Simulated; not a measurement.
# CoOs2Cr, a composed functional: a self-consistent calculation at fixed positions

Program: an electronic-structure code (development build), plane waves with its own PAW datasets. The cell is a known structure type with other elements put in, at an estimated volume. It was generated, and needn't be a real material.

## Input

Lengths are in Å, energies in eV and positions fractional. Keys for the starting density, mixing and convergence are left out.

```yaml
crystal:
  lattice:
    - [3.762464, 0.0, 0.0]
    - [0.0, 3.762464, 0.0]
    - [0.0, 0.0, 3.690544]
  atoms:
    - { symbol: Co, position: [0.5, 0.5, 0.0] }
    - { symbol: Os, position: [0.0, 0.5, 0.5] }
    - { symbol: Os, position: [0.5, 0.0, 0.5] }
    - { symbol: Cr, position: [0.0, 0.0, 0.0] }
kpoints:
  mp_grid: { grid: [3, 3, 3], shift: [0, 0, 0] }
magnetization:
  spin_polarized: false
scf:
  occupations: { method: methfessel_paxton, width: 0.0574 }
hamiltonian:
  pseudopotentials: { kind: paw }
  xc: { preset: r2scan0, exx: 0.289 }
basis:
  ecutwfc: 500
```

## Result

The hybrid ran on the mesh above. Its free energy and density were then corrected to a 5×5×5 mesh, by adding the change that an r2SCAN run showed between the two meshes.

- Free energy: -31291.1464 eV per cell, -7822.7866 eV per atom (its zero depends on the PAW datasets)
- Valence electrons: 63
- k-points at the start of the run: 6
- Spin: not polarised

Electrons near each atom are the smooth valence density's integral over a sphere (radii in Å: Co 1.39, Os 1.40, Cr 1.40). The spheres may overlap, only waves up to 11 Å⁻¹ are summed, and the values aren't ionic charges.

| Atom | Electrons |
|---|---|
| Co 1 | 17.19 |
| Os 2 | 15.07 |
| Os 3 | 15.07 |
| Cr 4 | 13.74 |

Long-wave Fourier components of the smooth valence density, as its integral over the cell times exp(-iG·r), in electrons:

| h k l | d, Å | Re | Im |
|---|---|---|---|
| 0 1 0 | 3.763 | -3.32 | 0.00 |
| 1 0 0 | 3.763 | -3.32 | 0.00 |
| 0 0 1 | 3.691 | 2.72 | 0.00 |
| 1 1 0 | 2.660 | 4.58 | 0.00 |
| 1 -1 0 | 2.660 | 4.58 | 0.00 |
| 0 1 1 | 2.635 | -3.33 | 0.00 |
| 0 1 -1 | 2.635 | -3.33 | 0.00 |
| 1 0 1 | 2.635 | -3.33 | 0.00 |
| 1 0 -1 | 2.635 | -3.33 | 0.00 |
| 1 1 1 | 2.158 | 28.7 | 0.00 |
| 1 1 -1 | 2.158 | 28.7 | 0.00 |
| 1 -1 1 | 2.158 | 28.7 | 0.00 |
| 1 -1 -1 | 2.158 | 28.7 | 0.00 |
| 0 2 0 | 1.881 | 23.9 | 0.00 |

This state isn't known to be the ground state.
